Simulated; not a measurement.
# Si4Gd4Co2, PBE: a self-consistent calculation at fixed positions

Program: an electronic-structure code (development build), plane waves with its own PAW datasets. The cell matches entry 1532881 of the Crystallography Open Database, at 1.015 times its volume per atom.

## Input

Lengths are in Å, energies in eV and positions fractional. Keys for the starting density, mixing and convergence are left out.

```yaml
crystal:
  lattice:
    - [5.30613498, 2.09110253, 0.0]
    - [5.30613498, -2.09110253, 0.0]
    - [4.92459167, 0.0, -8.8477452]
  atoms:
    - { symbol: Si, position: [0.3495, 0.3495, 0.5651] }
    - { symbol: Si, position: [0.6505, 0.6505, 0.4349] }
    - { symbol: Gd, position: [0.18848, 0.18848, 0.89491] }
    - { symbol: Gd, position: [0.81152, 0.81152, 0.10509] }
    - { symbol: Gd, position: [0.99928, 0.99928, 0.67342] }
    - { symbol: Gd, position: [0.00072, 0.00072, 0.32658] }
    - { symbol: Co, position: [0.2726, 0.2726, 0.377] }
    - { symbol: Co, position: [0.7274, 0.7274, 0.623] }
    - { symbol: Si, position: [0.497, 0.497, 0.8753] }
    - { symbol: Si, position: [0.503, 0.503, 0.1247] }
kpoints:
  mp_grid: { grid: [5, 5, 2], shift: [0.0, 0.0, 0.0] }
magnetization:
  spin_polarized: true
scf:
  occupations: { method: fermi_dirac }
hamiltonian:
  pseudopotentials: { kind: paw }
  xc: pbe
basis:
  ecutwfc: 420
```

## Result

- Free energy: -50131.9292 eV per cell, -5013.1929 eV per atom (its zero depends on the PAW datasets)
- Energy extrapolated to zero smearing: -50131.8097 eV per cell
- Valence electrons: 122
- k-points at the start of the run: 18
- Spin: collinear
- Total spin moment of the cell: about 29.0 μB

Electrons near each atom are the smooth valence density's integral over a sphere (radii in Å: Si 1.40, Gd 1.40, Co 1.39). The spheres may overlap, only waves up to 11 Å⁻¹ are summed, and the values aren't ionic charges. The spin moments are the program's own, from other spheres that don't overlap.

| Atom | Electrons | Spin moment, μB |
|---|---|---|
| Si 1 | 3.51 | -0.01 |
| Si 2 | 3.51 | -0.01 |
| Gd 3 | 15.77 | 7.11 |
| Gd 4 | 15.77 | 7.11 |
| Gd 5 | 15.80 | 7.00 |
| Gd 6 | 15.80 | 7.00 |
| Co 7 | 16.79 | -0.24 |
| Co 8 | 16.79 | -0.24 |
| Si 9 | 3.44 | -0.04 |
| Si 10 | 3.44 | -0.04 |

Long-wave Fourier components of the smooth valence density, as its integral over the cell times exp(-iG·r), in electrons:

| h k l | d, Å | Re | Im |
|---|---|---|---|
| 0 0 1 | 8.848 | -14.0 | 0.00 |
| 1 1 1 | 5.301 | 12.6 | 0.00 |
| 1 1 0 | 4.636 | -17.3 | 0.00 |
| 1 1 2 | 4.463 | -8.66 | 0.00 |
| 0 0 2 | 4.424 | -4.97 | 0.00 |
| 0 1 0 | 3.812 | 24.4 | 0.00 |
| 1 0 0 | 3.812 | 24.4 | 0.00 |
| 0 1 1 | 3.787 | -6.02 | 0.00 |
| 1 0 1 | 3.787 | -6.02 | 0.00 |
| 1 1 -1 | 3.471 | -16.1 | 0.00 |
| 1 1 3 | 3.327 | 27.0 | 0.00 |
| 0 1 -1 | 3.272 | 3.16 | 0.00 |
| 1 0 -1 | 3.272 | 3.16 | 0.00 |
| 0 1 2 | 3.224 | 32.7 | 0.00 |

This state isn't known to be the ground state.
